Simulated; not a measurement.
# Fe2O7As2, a composed functional +U: a self-consistent calculation at fixed positions

Program: an electronic-structure code (development build), plane waves with its own PAW datasets. The cell is a known structure type with other elements put in, then strained and with its atoms displaced. It was generated, and needn't be a real material.

## Input

Lengths are in Å, energies in eV and positions fractional. Keys for the starting density, mixing and convergence are left out.

```yaml
crystal:
  lattice:
    - [5.632525, -0.040102, 0.001688]
    - [-1.31774, 5.226936, 0.085251]
    - [-0.656222, -0.802814, 4.51078]
  atoms:
    - { symbol: Fe, position: [0.698539, 0.395733, 0.458999] }
    - { symbol: O, position: [0.081628, 0.449585, 0.697789] }
    - { symbol: O, position: [0.924823, 0.706453, 0.252592] }
    - { symbol: O, position: [0.370024, 0.449785, 0.18774] }
    - { symbol: O, position: [0.631545, 0.693763, 0.749007] }
    - { symbol: O, position: [0.620294, 0.003798, 0.246424] }
    - { symbol: O, position: [0.031681, 0.026252, 0.955128] }
    - { symbol: As, position: [0.788405, 0.866771, 0.063885] }
    - { symbol: Fe, position: [0.298527, 0.752876, 0.496961] }
    - { symbol: O, position: [0.338452, 0.126282, 0.708887] }
    - { symbol: As, position: [0.208831, 0.288058, 0.883632] }
kpoints:
  mp_grid: { grid: [4, 4, 4], shift: [0.5, 0.0, 0.5] }
magnetization:
  spin_polarized: false
scf:
  occupations: { method: gaussian, width: 0.0437 }
  lower_state_search: "off"
hamiltonian:
  pseudopotentials: { kind: paw }
  xc: { exchange: pbe, correlation: lda }
  hubbard:
    projectors: all-electron-ortho-atomic
    sites: [{ species: Fe, l: d, u_eff: 5.24 }]
basis:
  ecutwfc: 420
```

## Result

- Free energy: -22814.5977 eV per cell, -2074.0543 eV per atom (its zero depends on the PAW datasets)
- Energy extrapolated to zero smearing: -22814.5977 eV per cell
- Valence electrons: 104
- k-points at the start of the run: 32
- Spin: not polarised

Electrons near each atom are the smooth valence density's integral over a sphere (radii in Å: Fe 1.40, O 0.95, As 1.40). The spheres may overlap, only waves up to 11 Å⁻¹ are summed, and the values aren't ionic charges.

| Atom | Electrons |
|---|---|
| Fe 1 | 15.08 |
| O 2 | 6.04 |
| O 3 | 6.00 |
| O 4 | 5.96 |
| O 5 | 5.90 |
| O 6 | 5.89 |
| O 7 | 6.20 |
| As 8 | 18.24 |
| Fe 9 | 15.12 |
| O 10 | 6.10 |
| As 11 | 19.13 |

Eigenvalues of the Hubbard occupation matrices (for one spin):

- Fe 1 3d: 0.09 0.12 1.00 1.00 1.00
- Fe 9 3d: 0.08 0.11 1.00 1.00 1.00

Long-wave Fourier components of the smooth valence density, as its integral over the cell times exp(-iG·r), in electrons:

| h k l | d, Å | Re | Im |
|---|---|---|---|
| 1 0 0 | 5.366 | -1.78 | -2.26 |
| 0 1 0 | 5.151 | -4.42 | 4.72 |
| 0 0 1 | 4.524 | -2.38 | 1.10 |
| 1 -1 0 | 4.356 | 13.4 | 3.80 |
| 1 0 -1 | 3.806 | -4.99 | -1.94 |
| 0 1 -1 | 3.706 | 5.52 | -2.82 |
| 1 1 0 | 3.295 | -6.87 | 3.15 |
| 1 0 1 | 3.192 | 31.6 | 5.30 |
| 0 1 1 | 3.158 | 27.9 | -7.71 |
| 1 -1 -1 | 3.151 | 40.1 | 10.0 |
| 1 -1 1 | 3.125 | 31.9 | 22.0 |
| 1 1 -1 | 2.979 | -41.2 | 28.8 |
| 2 -1 0 | 2.700 | 17.8 | 5.58 |
| 2 0 0 | 2.683 | -27.0 | -2.81 |

This state isn't known to be the ground state.
